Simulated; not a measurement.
# O5NdBaCo2, PBE: a self-consistent calculation at fixed positions

Program: an electronic-structure code (development build), plane waves with its own PAW datasets. The cell matches entry 1531212 of the Crystallography Open Database, at 0.971 times its volume per atom.

## Input

Lengths are in Å, energies in eV and positions fractional. Keys for the starting density, mixing and convergence are left out.

```yaml
crystal:
  lattice:
    - [3.922266, 0.0, 0.0]
    - [0.0, 3.892059, 0.0]
    - [0.0, 0.0, 7.459314]
  atoms:
    - { symbol: O, position: [0.0, 0.0, 0.5] }
    - { symbol: O, position: [0.5, 0.0, 0.1971] }
    - { symbol: O, position: [0.5, 0.0, 0.8029] }
    - { symbol: O, position: [0.0, 0.5, 0.1982] }
    - { symbol: O, position: [0.0, 0.5, 0.8018] }
    - { symbol: Nd, position: [0.5, 0.5, 0.0] }
    - { symbol: Ba, position: [0.5, 0.5, 0.5] }
    - { symbol: Co, position: [0.0, 0.0, 0.2456] }
    - { symbol: Co, position: [0.0, 0.0, 0.7544] }
kpoints:
  mp_grid: { grid: [5, 5, 3], shift: [0.0, 0.5, 0.0] }
magnetization:
  spin_polarized: false
scf:
  occupations: { method: fermi_dirac }
  lower_state_search: "off"
hamiltonian:
  pseudopotentials: { kind: paw }
  xc: pbe
basis:
  ecutwfc: 420
```

## Result

- Free energy: -26374.0469 eV per cell, -2930.4497 eV per atom (its zero depends on the PAW datasets)
- Energy extrapolated to zero smearing: -26373.7097 eV per cell
- Valence electrons: 88
- k-points at the start of the run: 18
- Spin: not polarised

Electrons near each atom are the smooth valence density's integral over a sphere (radii in Å: O 0.95, Nd 1.40, Ba 1.40, Co 1.39). The spheres may overlap, only waves up to 11 Å⁻¹ are summed, and the values aren't ionic charges.

| Atom | Electrons |
|---|---|
| O 1 | 5.68 |
| O 2 | 5.66 |
| O 3 | 5.66 |
| O 4 | 5.66 |
| O 5 | 5.66 |
| Nd 6 | 11.54 |
| Ba 7 | 7.39 |
| Co 8 | 17.22 |
| Co 9 | 17.22 |

Long-wave Fourier components of the smooth valence density, as the integral over the cell of the density times exp(-iG·r), in electrons:

| h k l | d, Å | Re | Im |
|---|---|---|---|
| 0 0 1 | 7.459 | 6.44 | 0.00 |
| 1 0 0 | 3.922 | 19.3 | 0.00 |
| 0 1 0 | 3.892 | 19.3 | 0.00 |
| 0 0 2 | 3.730 | -25.1 | 0.00 |
| 1 0 1 | 3.472 | -7.57 | 0.00 |
| 1 0 -1 | 3.472 | -7.57 | 0.00 |
| 0 1 1 | 3.451 | -7.41 | 0.00 |
| 0 1 -1 | 3.451 | -7.41 | 0.00 |
| 1 1 0 | 2.763 | 20.0 | 0.00 |
| 1 -1 0 | 2.763 | 20.0 | 0.00 |
| 1 0 2 | 2.703 | -27.9 | 0.00 |
| 1 0 -2 | 2.703 | -27.9 | 0.00 |
| 0 1 2 | 2.693 | -27.7 | 0.00 |
| 0 1 -2 | 2.693 | -27.7 | 0.00 |

This state isn't known to be the ground state. Spin polarisation was switched off, and a magnetic state may lie much lower.
